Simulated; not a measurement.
# Se2CeB, PBE: a self-consistent calculation at fixed positions

Program: an electronic-structure code (development build), plane waves with its own PAW datasets. The cell is a known structure type with other elements put in, then strained and with its atoms displaced. It was generated, and needn't be a real material.

## Input

Lengths are in Å, energies in eV and positions fractional. Keys for the starting density, mixing and convergence are left out.

```yaml
crystal:
  lattice:
    - [3.729099, -0.06255, 0.088144]
    - [-1.91872, 3.329085, 0.01288]
    - [-1.718734, 1.252807, 7.397227]
  atoms:
    - { symbol: Se, position: [0.252995, 0.716064, 0.703246] }
    - { symbol: Se, position: [0.713495, 0.202297, 0.28032] }
    - { symbol: Ce, position: [0.465718, 0.462455, 0.494881] }
    - { symbol: B, position: [0.998123, 0.030437, 0.974936] }
kpoints:
  mp_grid: { grid: [6, 6, 3], shift: [0.0, 0.0, 0.5] }
magnetization:
  spin_polarized: false
scf:
  occupations: { method: fermi_dirac }
  lower_state_search: "off"
hamiltonian:
  pseudopotentials: { kind: paw }
  xc: pbe
basis:
  ecutwfc: 420
```

## Result

- Free energy: -17668.2635 eV per cell, -4417.0659 eV per atom (its zero depends on the PAW datasets)
- Energy extrapolated to zero smearing: -17668.1653 eV per cell
- Valence electrons: 47
- k-points at the start of the run: 56
- Spin: not polarised

Electrons near each atom are the smooth valence density's integral over a sphere (radii in Å: Se 1.40, Ce 1.40, B 1.15). The spheres may overlap, only waves up to 11 Å⁻¹ are summed, and the values aren't ionic charges.

| Atom | Electrons |
|---|---|
| Se 1 | 15.27 |
| Se 2 | 15.21 |
| Ce 3 | 9.74 |
| B 4 | 1.87 |

Long-wave Fourier components of the smooth valence density, as its integral over the cell times exp(-iG·r), in electrons:

| h k l | d, Å | Re | Im |
|---|---|---|---|
| 0 0 1 | 7.413 | -14.6 | -0.32 |
| 0 0 2 | 3.707 | -13.8 | -1.35 |
| 1 -1 -1 | 3.245 | 3.27 | -1.19 |
| 0 1 0 | 3.243 | -2.80 | -1.18 |
| 0 1 1 | 3.190 | -15.0 | -5.43 |
| 1 0 0 | 3.189 | -6.50 | -1.36 |
| 1 -1 0 | 3.176 | -16.0 | 3.55 |
| 1 0 -1 | 3.026 | -14.7 | -0.39 |
| 1 0 1 | 2.841 | 25.7 | 4.45 |
| 1 -1 -2 | 2.803 | 21.9 | -4.85 |
| 0 1 -1 | 2.792 | 24.4 | 4.57 |
| 0 1 2 | 2.693 | 5.50 | 2.10 |
| 1 -1 1 | 2.676 | 0.45 | -0.09 |
| 1 0 -2 | 2.528 | 8.63 | -0.69 |

This state isn't known to be the ground state.
